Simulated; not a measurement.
# B2Y2Al, a composed functional: a self-consistent calculation at fixed positions

Program: an electronic-structure code (development build), plane waves with its own PAW datasets. The cell is a known structure type with other elements put in, at an estimated volume. It was generated, and needn't be a real material.

## Input

Lengths are in Å, energies in eV and positions fractional. Keys for the starting density, mixing and convergence are left out.

```yaml
crystal:
  lattice:
    - [0.0, 0.0, 3.746425]
    - [4.006824, -2.658574, 1.873212]
    - [4.006824, 2.658574, -1.873212]
  atoms:
    - { symbol: B, position: [0.7898, 0.7102, 0.2898] }
    - { symbol: B, position: [0.2102, 0.2898, 0.7102] }
    - { symbol: "Y", position: [0.5, 0.71145, 0.71145] }
    - { symbol: "Y", position: [0.5, 0.28855, 0.28855] }
    - { symbol: Al, position: [0.0, 0.0, 0.0] }
kpoints:
  mp_grid: { grid: [4, 2, 2], shift: [0, 0, 0] }
magnetization:
  spin_polarized: false
scf:
  occupations: { method: fermi_dirac, width: 0.0155 }
hamiltonian:
  pseudopotentials: { kind: paw }
  xc: { exchange: pbe, correlation: pbe, exx: { coeff: 0.099 } }
basis:
  ecutwfc: 420
```

## Result

The hybrid ran on the mesh above. Its free energy and density were then corrected to a 6×4×4 mesh, by adding the change that a PBE run showed between the two meshes.

- Free energy: -8549.4990 eV per cell, -1709.8998 eV per atom (its zero depends on the PAW datasets)
- Valence electrons: 31
- k-points at the start of the run: 9
- Spin: not polarised

Electrons near each atom are the smooth valence density's integral over a sphere (radii in Å: B 1.15, Y 1.40, Al 1.40). The spheres may overlap, only waves up to 11 Å⁻¹ are summed, and the values aren't ionic charges.

| Atom | Electrons |
|---|---|
| B 1 | 2.59 |
| B 2 | 2.59 |
| Y 3 | 9.03 |
| Y 4 | 9.03 |
| Al 5 | 2.32 |

Long-wave Fourier components of the smooth valence density, as its integral over the cell times exp(-iG·r), in electrons:

| h k l | d, Å | Re | Im |
|---|---|---|---|
| 0 0 1 | 4.431 | -3.18 | 0.00 |
| 0 1 0 | 4.431 | -3.18 | 0.00 |
| 0 1 1 | 4.007 | -7.21 | 0.00 |
| 1 0 -1 | 3.394 | 0.32 | 0.00 |
| 1 1 0 | 3.394 | 0.32 | 0.00 |
| 1 0 0 | 3.063 | -9.42 | 0.00 |
| 1 1 -1 | 3.063 | -9.43 | 0.00 |
| 0 1 -1 | 2.659 | 7.21 | 0.00 |
| 1 0 -2 | 2.433 | 7.59 | 0.00 |
| 1 1 1 | 2.433 | 7.59 | 0.00 |
| 1 2 0 | 2.433 | 7.59 | 0.00 |
| 1 -1 -1 | 2.433 | 7.59 | 0.00 |
| 0 1 2 | 2.387 | 4.87 | 0.00 |
| 0 2 1 | 2.387 | 4.87 | 0.00 |

This state isn't known to be the ground state.
